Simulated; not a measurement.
# GeAuTb, a composed functional: a self-consistent calculation at fixed positions

Program: an electronic-structure code (development build), plane waves with its own PAW datasets. The cell is a slab in vacuum. It was generated, and needn't be a real material.

## Input

Lengths are in Å, energies in eV and positions fractional. Keys for the starting density, mixing and convergence are left out.

```yaml
crystal:
  lattice:
    - [4.693247, 0.0, 0.0]
    - [2.337739, -4.049264, 0.0]
    - [0.0, 0.0, 18.75620429]
  atoms:
    - { symbol: Ge, position: [0.054151, 0.082695, 0.45318338] }
    - { symbol: Au, position: [0.410778, 0.41628, 0.51353056] }
    - { symbol: Tb, position: [0.729131, 0.816953, 0.54681662], spin: 6.0 }
kpoints:
  mp_grid: { grid: [5, 5, 1], shift: [0.0, 0.5, 0.0] }
magnetization:
  spin_polarized: true
scf:
  occupations: { method: fermi_dirac, width: 0.0369 }
hamiltonian:
  pseudopotentials: { kind: paw }
  xc: { exchange: r2scan, correlation: pbe }
efield:
  axis: 3
  dipole_correction: true
basis:
  ecutwfc: 500
```

## Result

- Free energy: -27417.7437 eV per cell, -9139.2479 eV per atom (its zero depends on the PAW datasets)
- Energy extrapolated to zero smearing: -27417.7426 eV per cell
- Valence electrons: 52
- k-points at the start of the run: 13
- Spin: collinear
- Total spin moment of the cell: about 6.0 μB

Electrons near each atom are the smooth valence density's integral over a sphere (radii in Å: Ge 1.40, Au 1.40, Tb 1.40). The spheres may overlap, only waves up to 11 Å⁻¹ are summed, and the values aren't ionic charges. The spin moments are the program's own, from other spheres that don't overlap.

| Atom | Electrons | Spin moment, μB |
|---|---|---|
| Ge 1 | 12.63 | -0.14 |
| Au 2 | 17.97 | -0.04 |
| Tb 3 | 16.78 | 5.95 |

Long-wave Fourier components of the smooth valence density, as the integral over the cell of the density times exp(-iG·r), in electrons:

| h k l | d, Å | Re | Im |
|---|---|---|---|
| 0 0 1 | 18.756 | -49.8 | 2.92 |
| 0 0 2 | 9.378 | 43.7 | -5.43 |
| 0 0 3 | 6.252 | -35.0 | 7.24 |
| 0 0 4 | 4.689 | 25.0 | -8.26 |
| 1 0 0 | 4.064 | -3.60 | 2.19 |
| 1 1 0 | 4.057 | 0.83 | 8.37 |
| 0 1 0 | 4.049 | 2.75 | -0.30 |
| 1 0 1 | 3.972 | -0.41 | -6.38 |
| 1 0 -1 | 3.972 | 8.08 | 2.75 |
| 1 1 1 | 3.965 | -5.63 | -13.6 |
| 1 1 -1 | 3.965 | 3.58 | -3.18 |
| 0 1 1 | 3.958 | -6.67 | -1.72 |
| 0 1 -1 | 3.958 | 2.30 | 2.81 |
| 0 0 5 | 3.751 | -15.1 | 8.53 |

This state isn't known to be the ground state. An open f shell has many self-consistent states, and a run often ends in a higher one.
